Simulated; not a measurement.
# CsEuCl3, PBE: a self-consistent calculation at fixed positions

Program: an electronic-structure code (development build), plane waves with its own PAW datasets. The cell is strained, with displaced atoms. It was generated, and needn't be a real material.

## Input

Lengths are in Å, energies in eV and positions fractional. Keys for the starting density, mixing and convergence are left out.

```yaml
crystal:
  lattice:
    - [5.654744, 0.051425, 0.022816]
    - [0.051425, 5.614103, -0.085598]
    - [0.022943, -0.086073, 5.74907]
  atoms:
    - { symbol: Cs, position: [0.997647, 0.987961, 0.05019] }
    - { symbol: Eu, position: [0.533925, 0.493791, 0.539424] }
    - { symbol: Cl, position: [0.474168, 0.495578, 0.051874] }
    - { symbol: Cl, position: [0.007797, 0.541064, 0.546297] }
    - { symbol: Cl, position: [0.511624, 0.000599, 0.462926] }
kpoints:
  mp_grid: { grid: [3, 3, 3], shift: [0.5, 0.0, 0.5] }
magnetization:
  spin_polarized: false
scf:
  occupations: { method: fermi_dirac }
  lower_state_search: "off"
hamiltonian:
  pseudopotentials: { kind: paw }
  xc: pbe
basis:
  ecutwfc: 420
```

## Result

- Free energy: -17679.7346 eV per cell, -3535.9469 eV per atom (its zero depends on the PAW datasets)
- Energy extrapolated to zero smearing: -17679.2596 eV per cell
- Valence electrons: 47
- k-points at the start of the run: 14
- Spin: not polarised

Electrons near each atom are the smooth valence density's integral over a sphere (radii in Å: Cs 1.40, Eu 1.40, Cl 1.28). The spheres may overlap, only waves up to 11 Å⁻¹ are summed, and the values aren't ionic charges.

| Atom | Electrons |
|---|---|
| Cs 1 | 6.67 |
| Eu 2 | 14.79 |
| Cl 3 | 6.22 |
| Cl 4 | 6.24 |
| Cl 5 | 6.24 |

Long-wave Fourier components of the smooth valence density, as its integral over the cell times exp(-iG·r), in electrons:

| h k l | d, Å | Re | Im |
|---|---|---|---|
| 0 0 1 | 5.747 | -13.4 | -0.14 |
| 1 0 0 | 5.654 | -13.1 | 2.23 |
| 0 1 0 | 5.612 | -13.3 | 1.25 |
| 0 1 -1 | 4.077 | 11.4 | 4.84 |
| 1 0 1 | 4.048 | 10.6 | -3.53 |
| 1 1 0 | 4.020 | 11.7 | 1.13 |
| 1 0 -1 | 4.013 | 12.0 | -3.04 |
| 0 1 1 | 3.955 | 10.8 | -5.74 |
| 1 -1 0 | 3.947 | 11.3 | -3.28 |
| 1 1 -1 | 3.319 | 4.19 | 1.36 |
| 1 -1 1 | 3.296 | 5.99 | 3.32 |
| 1 1 1 | 3.270 | 5.05 | 1.34 |
| 1 -1 -1 | 3.213 | 3.56 | 3.36 |
| 0 0 2 | 2.873 | 18.9 | -8.48 |

This state isn't known to be the ground state.
